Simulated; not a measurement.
# Co2S2Tl, PBE with spin-orbit coupling: a self-consistent calculation at fixed positions

Program: an electronic-structure code (development build), plane waves with its own PAW datasets. The cell is a known structure type with other elements put in, at an estimated volume. It was generated, and needn't be a real material.

## Input

Lengths are in Å, energies in eV and positions fractional. Keys for the starting density, mixing and convergence are left out.

```yaml
crystal:
  lattice:
    - [0.0, 3.828999, 0.0]
    - [3.828999, 0.0, 0.0]
    - [1.914499, 1.914499, -6.447299]
  atoms:
    - { symbol: Co, position: [0.75, 0.25, 0.5], spin: 3, spin_axis: [0.27378, 0.27378, -0.922] }
    - { symbol: Co, position: [0.25, 0.75, 0.5], spin: 3, spin_axis: [0.27378, 0.27378, -0.922] }
    - { symbol: S, position: [0.36, 0.36, 0.28] }
    - { symbol: S, position: [0.64, 0.64, 0.72] }
    - { symbol: Tl, position: [0.0, 0.0, 0.0] }
kpoints:
  mp_grid: { grid: [5, 5, 3], shift: [0.0, 0.0, 0.0] }
magnetization:
  noncollinear: true
  spin_orbit: true
scf:
  occupations: { method: methfessel_paxton, width: 0.1285 }
hamiltonian:
  pseudopotentials: { kind: paw_fr }
  xc: pbe
basis:
  ecutwfc: 420
```

## Result

- Free energy: -23537.8051 eV per cell, -4707.5610 eV per atom (its zero depends on the PAW datasets)
- Energy extrapolated to zero smearing: -23537.8056 eV per cell
- Valence electrons: 59
- k-points at the start of the run: 24
- Spin: spinor wavefunctions
- Total spin moment of the cell: about (3.1, 3.1, -0.1) μB

Electrons near each atom are the smooth valence density's integral over a sphere (radii in Å: Co 1.39, S 1.32, Tl 1.40). The spheres may overlap, only waves up to 11 Å⁻¹ are summed, and the values aren't ionic charges. The spin moments are the program's own, under a smooth weight round each atom that overlaps its neighbours', so an atom can show some of a neighbour's spin and they needn't add up to the total.

| Atom | Electrons | Spin moment (x, y, z), μB |
|---|---|---|
| Co 1 | 16.59 | 1.32, 1.32, -0.05 |
| Co 2 | 16.59 | 1.32, 1.32, -0.05 |
| S 3 | 5.39 | 0.14, 0.14, -0.01 |
| S 4 | 5.39 | 0.14, 0.14, -0.01 |
| Tl 5 | 11.21 | 0.01, 0.01, 0.00 |

Long-wave Fourier components of the smooth valence density, as its integral over the cell times exp(-iG·r), in electrons:

| h k l | d, Å | Re | Im |
|---|---|---|---|
| 0 0 1 | 6.447 | -22.3 | 0.00 |
| 0 1 0 | 3.671 | 3.88 | 0.00 |
| 1 0 0 | 3.671 | 3.88 | 0.00 |
| 0 1 1 | 3.671 | 3.88 | 0.00 |
| 1 0 1 | 3.671 | 3.88 | 0.00 |
| 0 0 2 | 3.224 | 27.9 | 0.00 |
| 0 1 -1 | 2.859 | 10.7 | 0.00 |
| 1 0 -1 | 2.859 | 10.7 | 0.00 |
| 0 1 2 | 2.859 | 10.7 | 0.00 |
| 1 0 2 | 2.859 | 10.7 | 0.00 |
| 1 -1 0 | 2.708 | -13.3 | 0.00 |
| 1 1 1 | 2.708 | -13.3 | 0.00 |
| 1 1 0 | 2.496 | 27.5 | 0.00 |
| 1 -1 1 | 2.496 | 27.5 | 0.00 |

This state isn't known to be the ground state.
